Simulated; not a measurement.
# Mn2N4, PBE0: a self-consistent calculation at fixed positions

Program: an electronic-structure code (development build), plane waves with its own PAW datasets. The cell is a known structure type with other elements put in, at an estimated volume. It was generated, and needn't be a real material.

## Input

Lengths are in Å, energies in eV and positions fractional. Keys for the starting density, mixing and convergence are left out.

```yaml
crystal:
  lattice:
    - [4.841994, 0.0, 0.0]
    - [0.0, 4.841994, 0.0]
    - [0.0, 0.0, 3.028807]
  atoms:
    - { symbol: Mn, position: [0.0, 0.0, 0.0], spin: 4.5 }
    - { symbol: Mn, position: [0.5, 0.5, 0.5], spin: -4.5 }
    - { symbol: "N", position: [0.2924, 0.2924, 0.0] }
    - { symbol: "N", position: [0.2076, 0.7924, 0.5] }
    - { symbol: "N", position: [0.7076, 0.7076, 0.0] }
    - { symbol: "N", position: [0.7924, 0.2076, 0.5] }
kpoints:
  mp_grid: { grid: [4, 4, 6], shift: [0, 0, 0] }
magnetization:
  spin_polarized: true
scf:
  occupations: { method: fermi_dirac }
hamiltonian:
  pseudopotentials: { kind: paw }
  xc: pbe0
basis:
  ecutwfc: 420
```

## Result

- Free energy: -9326.0159 eV per cell, -1554.3360 eV per atom (its zero depends on the PAW datasets)
- Energy extrapolated to zero smearing: -9326.0126 eV per cell
- Valence electrons: 50
- k-points at the start of the run: 28
- Spin: collinear
- Total spin moment of the cell: about 2.0 μB

Electrons near each atom are the smooth valence density's integral over a sphere (radii in Å: Mn 1.40, N 1.02). The spheres may overlap, only waves up to 11 Å⁻¹ are summed, and the values aren't ionic charges. The spin moments are the program's own, from other spheres that don't overlap.

| Atom | Electrons | Spin moment, μB |
|---|---|---|
| Mn 1 | 14.87 | 3.10 |
| Mn 2 | 14.87 | 3.10 |
| N 3 | 4.60 | -1.01 |
| N 4 | 4.60 | -1.01 |
| N 5 | 4.60 | -1.01 |
| N 6 | 4.60 | -1.01 |

Long-wave Fourier components of the smooth valence density, as its integral over the cell times exp(-iG·r), in electrons:

| h k l | d, Å | Re | Im |
|---|---|---|---|
| 1 1 0 | 3.424 | 23.0 | 0.00 |
| 1 -1 0 | 3.424 | 23.0 | 0.00 |
| 0 1 1 | 2.568 | 15.4 | 0.00 |
| 0 1 -1 | 2.568 | 15.4 | 0.00 |
| 1 0 1 | 2.568 | 15.4 | 0.00 |
| 1 0 -1 | 2.568 | 15.4 | 0.00 |
| 0 2 0 | 2.421 | 8.30 | 0.00 |
| 2 0 0 | 2.421 | 8.30 | 0.00 |
| 1 1 1 | 2.268 | -9.04 | 0.00 |
| 1 1 -1 | 2.268 | -9.04 | 0.00 |
| 1 -1 1 | 2.268 | 9.04 | 0.00 |
| 1 -1 -1 | 2.268 | 9.04 | 0.00 |
| 1 2 0 | 2.165 | 4.49 | 0.00 |
| 1 -2 0 | 2.165 | -4.49 | 0.00 |

This state isn't known to be the ground state.
